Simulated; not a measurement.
# TeIBi, PBEsol: a self-consistent calculation at fixed positions

Program: an electronic-structure code (development build), plane waves with its own PAW datasets. The cell matches entry 1523008 of the Crystallography Open Database, at 1.032 times its volume per atom.

## Input

Lengths are in Å, energies in eV and positions fractional. Keys for the starting density, mixing and convergence are left out.

```yaml
crystal:
  lattice:
    - [4.3912, 0.0, 0.0]
    - [-2.1956, 3.802894, 0.0]
    - [0.0, 0.0, 6.906086]
  atoms:
    - { symbol: Te, position: [0.6667, 0.3333, 0.4227] }
    - { symbol: I, position: [0.3333, 0.6667, 0.7214] }
    - { symbol: Bi, position: [0.0, 0.0, 0.0] }
kpoints:
  mp_grid: { grid: [5, 5, 3], shift: [0.0, 0.0, 0.5] }
magnetization:
  spin_polarized: false
scf:
  occupations: { method: fermi_dirac }
  lower_state_search: "off"
hamiltonian:
  pseudopotentials: { kind: paw }
  xc: pbesol
basis:
  ecutwfc: 420
```

## Result

- Free energy: -26574.5889 eV per cell, -8858.1963 eV per atom (its zero depends on the PAW datasets)
- Energy extrapolated to zero smearing: -26574.5541 eV per cell
- Valence electrons: 48
- k-points at the start of the run: 24
- Spin: not polarised

Electrons near each atom are the smooth valence density's integral over a sphere (radii in Å: Te 1.40, I 1.40, Bi 1.40). The spheres may overlap, only waves up to 11 Å⁻¹ are summed, and the values aren't ionic charges.

| Atom | Electrons |
|---|---|
| Te 1 | 13.92 |
| I 2 | 14.96 |
| Bi 3 | 12.61 |

Long-wave Fourier components of the smooth valence density, as its integral over the cell times exp(-iG·r), in electrons:

| h k l | d, Å | Re | Im |
|---|---|---|---|
| 0 0 1 | 6.906 | -2.39 | 8.13 |
| 1 0 0 | 3.803 | -1.86 | -0.68 |
| 0 1 0 | 3.803 | -1.86 | 0.68 |
| 1 -1 0 | 3.803 | -1.88 | 0.68 |
| 0 0 2 | 3.453 | 4.35 | 4.81 |
| 1 0 1 | 3.331 | 27.6 | -9.11 |
| 1 0 -1 | 3.331 | 0.70 | -3.13 |
| 0 1 1 | 3.331 | 0.70 | 3.13 |
| 0 1 -1 | 3.331 | 27.6 | 9.11 |
| 1 -1 1 | 3.331 | 0.71 | 3.13 |
| 1 -1 -1 | 3.331 | 27.6 | 9.11 |
| 0 1 2 | 2.556 | 16.6 | -12.7 |
| 0 1 -2 | 2.556 | -0.02 | -9.19 |
| 1 0 2 | 2.556 | -0.02 | 9.19 |

This state isn't known to be the ground state.
